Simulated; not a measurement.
# TiPbO3, PBE +U: a self-consistent calculation at fixed positions

Program: an electronic-structure code (development build), plane waves with its own PAW datasets. The cell is strained, with displaced atoms. It was generated, and needn't be a real material.

## Input

Lengths are in Å, energies in eV and positions fractional. Keys for the starting density, mixing and convergence are left out.

```yaml
crystal:
  lattice:
    - [3.734617, 0.078984, -0.052565]
    - [0.078984, 3.986005, -0.025435]
    - [-0.055944, -0.027069, 4.258645]
  atoms:
    - { symbol: Ti, position: [0.99483, 0.002868, 0.034234] }
    - { symbol: Pb, position: [0.506005, 0.500878, 0.505808] }
    - { symbol: O, position: [0.999219, 0.005402, 0.607152] }
    - { symbol: O, position: [0.500326, 0.002903, 0.115937] }
    - { symbol: O, position: [0.994474, 0.497507, 0.108559] }
kpoints:
  mp_grid: { grid: [5, 5, 4], shift: [0.5, 0.5, 0.0] }
magnetization:
  spin_polarized: true
scf:
  occupations: { method: methfessel_paxton, width: 0.2834 }
hamiltonian:
  pseudopotentials: { kind: paw }
  xc: pbe
  hubbard:
    projectors: all-electron-ortho-atomic
    sites: [{ species: Ti, l: d, u_eff: 6.61 }]
basis:
  ecutwfc: 420
```

## Result

- Free energy: -16106.7774 eV per cell, -3221.3555 eV per atom (its zero depends on the PAW datasets)
- Energy extrapolated to zero smearing: -16106.7774 eV per cell
- Valence electrons: 44
- k-points at the start of the run: 51
- Spin: collinear, with every site's spin moment under 0.01 μB

Electrons near each atom are the smooth valence density's integral over a sphere (radii in Å: Ti 1.40, Pb 1.40, O 0.95). The spheres may overlap, only waves up to 11 Å⁻¹ are summed, and the values aren't ionic charges.

| Atom | Electrons |
|---|---|
| Ti 1 | 11.87 |
| Pb 2 | 11.84 |
| O 3 | 5.70 |
| O 4 | 5.80 |
| O 5 | 5.72 |

Eigenvalues of the Hubbard occupation matrices (spin up; spin down):

- Ti 1 3d: 0.13 0.15 0.17 0.27 0.29; 0.13 0.15 0.17 0.27 0.29

Long-wave Fourier components of the smooth valence density, as the integral over the cell of the density times exp(-iG·r), in electrons:

| h k l | d, Å | Re | Im |
|---|---|---|---|
| 0 0 1 | 4.257 | 2.71 | -5.02 |
| 0 1 0 | 3.983 | 4.24 | -0.46 |
| 1 0 0 | 3.731 | 4.21 | 0.81 |
| 0 1 -1 | 2.926 | 10.5 | -1.04 |
| 0 1 1 | 2.892 | 10.3 | 0.70 |
| 1 0 -1 | 2.844 | 10.2 | -1.13 |
| 1 1 0 | 2.780 | 9.17 | -0.46 |
| 1 0 1 | 2.769 | 10.2 | 1.23 |
| 1 -1 0 | 2.670 | 8.78 | 0.14 |
| 1 1 -1 | 2.358 | -8.61 | -5.89 |
| 1 1 1 | 2.298 | -8.25 | 6.33 |
| 1 -1 -1 | 2.273 | -8.05 | -5.71 |
| 1 -1 1 | 2.250 | -8.12 | 6.11 |
| 0 0 2 | 2.129 | 11.2 | -12.3 |

This state isn't known to be the ground state.
